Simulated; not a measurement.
# Cu11Sb3, RPBE: a self-consistent calculation at fixed positions

Program: an electronic-structure code (development build), plane waves with its own PAW datasets. The cell is a slab in vacuum. It was generated, and needn't be a real material.

## Input

Lengths are in Å, energies in eV and positions fractional. Keys for the starting density, mixing and convergence are left out.

```yaml
crystal:
  lattice:
    - [4.292985, 0.0, 0.0]
    - [0.010347, 4.683377, 0.0]
    - [0.0, 0.0, 18.136425]
  atoms:
    - { symbol: Cu, position: [0.490328, 0.645212, 0.410241] }
    - { symbol: Cu, position: [0.549216, 0.619113, 0.249446] }
    - { symbol: Cu, position: [0.072022, 0.483369, 0.321474] }
    - { symbol: Cu, position: [0.473875, 0.152793, 0.030756] }
    - { symbol: Cu, position: [0.465317, 0.663737, 0.09266] }
    - { symbol: Sb, position: [0.010985, 0.471023, 0.485027] }
    - { symbol: Sb, position: [0.000661, 0.468889, 0.164528] }
    - { symbol: Cu, position: [0.003333, 0.971402, 0.404879] }
    - { symbol: Cu, position: [0.990679, 0.952653, 0.259382] }
    - { symbol: Cu, position: [0.037896, 0.474061, 0.02468] }
    - { symbol: Cu, position: [0.953353, 0.030159, 0.108613] }
    - { symbol: Sb, position: [0.491792, 0.137878, 0.313324] }
    - { symbol: Cu, position: [0.552367, 0.132711, 0.478542] }
    - { symbol: Cu, position: [0.51021, 0.108313, 0.18319] }
kpoints:
  mp_grid: { grid: [4, 4, 1], shift: [0.0, 0.5, 0.0] }
magnetization:
  spin_polarized: false
scf:
  occupations: { method: fermi_dirac }
  lower_state_search: "off"
hamiltonian:
  pseudopotentials: { kind: paw }
  xc: rpbe
basis:
  ecutwfc: 420
```

## Result

- Free energy: -92408.5411 eV per cell, -6600.6101 eV per atom (its zero depends on the PAW datasets)
- Energy extrapolated to zero smearing: -92408.4932 eV per cell
- Valence electrons: 254
- k-points at the start of the run: 8
- Spin: not polarised

Electrons near each atom are the smooth valence density's integral over a sphere (radii in Å: Cu 1.40, Sb 1.40). The spheres may overlap, only waves up to 11 Å⁻¹ are summed, and the values aren't ionic charges.

| Atom | Electrons |
|---|---|
| Cu 1 | 18.61 |
| Cu 2 | 18.81 |
| Cu 3 | 18.73 |
| Cu 4 | 18.36 |
| Cu 5 | 18.60 |
| Sb 6 | 13.14 |
| Sb 7 | 13.37 |
| Cu 8 | 18.59 |
| Cu 9 | 18.86 |
| Cu 10 | 18.41 |
| Cu 11 | 18.78 |
| Sb 12 | 13.45 |
| Cu 13 | 18.41 |
| Cu 14 | 18.86 |

Long-wave Fourier components of the smooth valence density, as its integral over the cell times exp(-iG·r), in electrons:

| h k l | d, Å | Re | Im |
|---|---|---|---|
| 0 0 1 | 18.136 | 2.91 | -151 |
| 0 0 2 | 9.068 | 14.8 | -5.77 |
| 0 0 3 | 6.045 | -0.74 | -47.4 |
| 0 1 0 | 4.683 | 3.14 | -10.6 |
| 0 1 1 | 4.535 | 1.57 | -14.4 |
| 0 1 -1 | 4.535 | -7.99 | -0.52 |
| 0 0 4 | 4.534 | 21.9 | -8.33 |
| 1 0 0 | 4.293 | -5.78 | -3.00 |
| 1 0 1 | 4.178 | -1.20 | -3.65 |
| 1 0 -1 | 4.178 | -0.65 | -7.18 |
| 0 1 2 | 4.161 | -16.5 | -23.4 |
| 0 1 -2 | 4.161 | 2.52 | -12.7 |
| 1 0 2 | 3.880 | 1.08 | 2.71 |
| 1 0 -2 | 3.880 | -10.3 | -11.7 |

This state isn't known to be the ground state.
